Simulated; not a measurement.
# Bi4I4S4, r2SCAN: a self-consistent calculation at fixed positions

Program: an electronic-structure code (development build), plane waves with its own PAW datasets. The cell is a crystal's, with a point defect. It was generated, and needn't be a real material.

## Input

Lengths are in Å, energies in eV and positions fractional. Keys for the starting density, mixing and convergence are left out.

```yaml
crystal:
  lattice:
    - [8.631919, 0.028129, 0.039838]
    - [0.033748, 10.377273, -0.039985]
    - [0.019495, -0.016309, 4.227967]
  atoms:
    - { symbol: Bi, position: [0.130561, 0.129508, 0.250208] }
    - { symbol: Bi, position: [0.857843, 0.879079, 0.757152] }
    - { symbol: Bi, position: [0.630013, 0.373023, 0.249168] }
    - { symbol: I, position: [0.369497, 0.622073, 0.748642] }
    - { symbol: Bi, position: [0.473925, 0.825415, 0.24512] }
    - { symbol: I, position: [0.526256, 0.182543, 0.756095] }
    - { symbol: I, position: [0.979293, 0.677106, 0.234595] }
    - { symbol: I, position: [0.014055, 0.318825, 0.744268] }
    - { symbol: S, position: [0.816995, 0.040718, 0.24778] }
    - { symbol: S, position: [0.169819, 0.94831, 0.751126] }
    - { symbol: S, position: [0.330643, 0.45097, 0.243806] }
    - { symbol: S, position: [0.674981, 0.544963, 0.743952] }
kpoints:
  mp_grid: { grid: [2, 2, 4], shift: [0.5, 0.0, 0.5] }
magnetization:
  spin_polarized: false
scf:
  occupations: { method: fermi_dirac }
  lower_state_search: "off"
hamiltonian:
  pseudopotentials: { kind: paw }
  xc: r2scan
basis:
  ecutwfc: 500
```

## Result

- Free energy: -83380.1169 eV per cell, -6948.3431 eV per atom (its zero depends on the PAW datasets)
- Energy extrapolated to zero smearing: -83379.9983 eV per cell
- Valence electrons: 152
- k-points at the start of the run: 8
- Spin: not polarised

Electrons near each atom are the smooth valence density's integral over a sphere (radii in Å: Bi 1.40, I 1.40, S 1.32). The spheres may overlap, only waves up to 11 Å⁻¹ are summed, and the values aren't ionic charges.

| Atom | Electrons |
|---|---|
| Bi 1 | 12.57 |
| Bi 2 | 12.62 |
| Bi 3 | 12.63 |
| I 4 | 14.92 |
| Bi 5 | 12.64 |
| I 6 | 15.12 |
| I 7 | 15.08 |
| I 8 | 15.09 |
| S 9 | 5.23 |
| S 10 | 5.17 |
| S 11 | 5.17 |
| S 12 | 5.16 |

Long-wave Fourier components of the smooth valence density, as the integral over the cell of the density times exp(-iG·r), in electrons:

| h k l | d, Å | Re | Im |
|---|---|---|---|
| 0 1 0 | 10.377 | -2.50 | -1.54 |
| 1 0 0 | 8.632 | -0.05 | 0.37 |
| 1 1 0 | 6.657 | 11.1 | 2.98 |
| 1 -1 0 | 6.615 | 7.55 | 1.22 |
| 0 2 0 | 5.188 | -18.3 | -3.00 |
| 1 2 0 | 4.460 | -21.8 | 2.06 |
| 1 -2 0 | 4.434 | 17.8 | -1.61 |
| 2 0 0 | 4.316 | 33.5 | 2.07 |
| 0 0 1 | 4.228 | 2.08 | 4.67 |
| 2 1 0 | 3.994 | -39.9 | -6.36 |
| 2 -1 0 | 3.976 | 34.7 | 0.99 |
| 0 1 -1 | 3.926 | -8.08 | 2.19 |
| 0 1 1 | 3.905 | 8.90 | 0.64 |
| 1 0 1 | 3.811 | 0.68 | -3.43 |

This state isn't known to be the ground state.
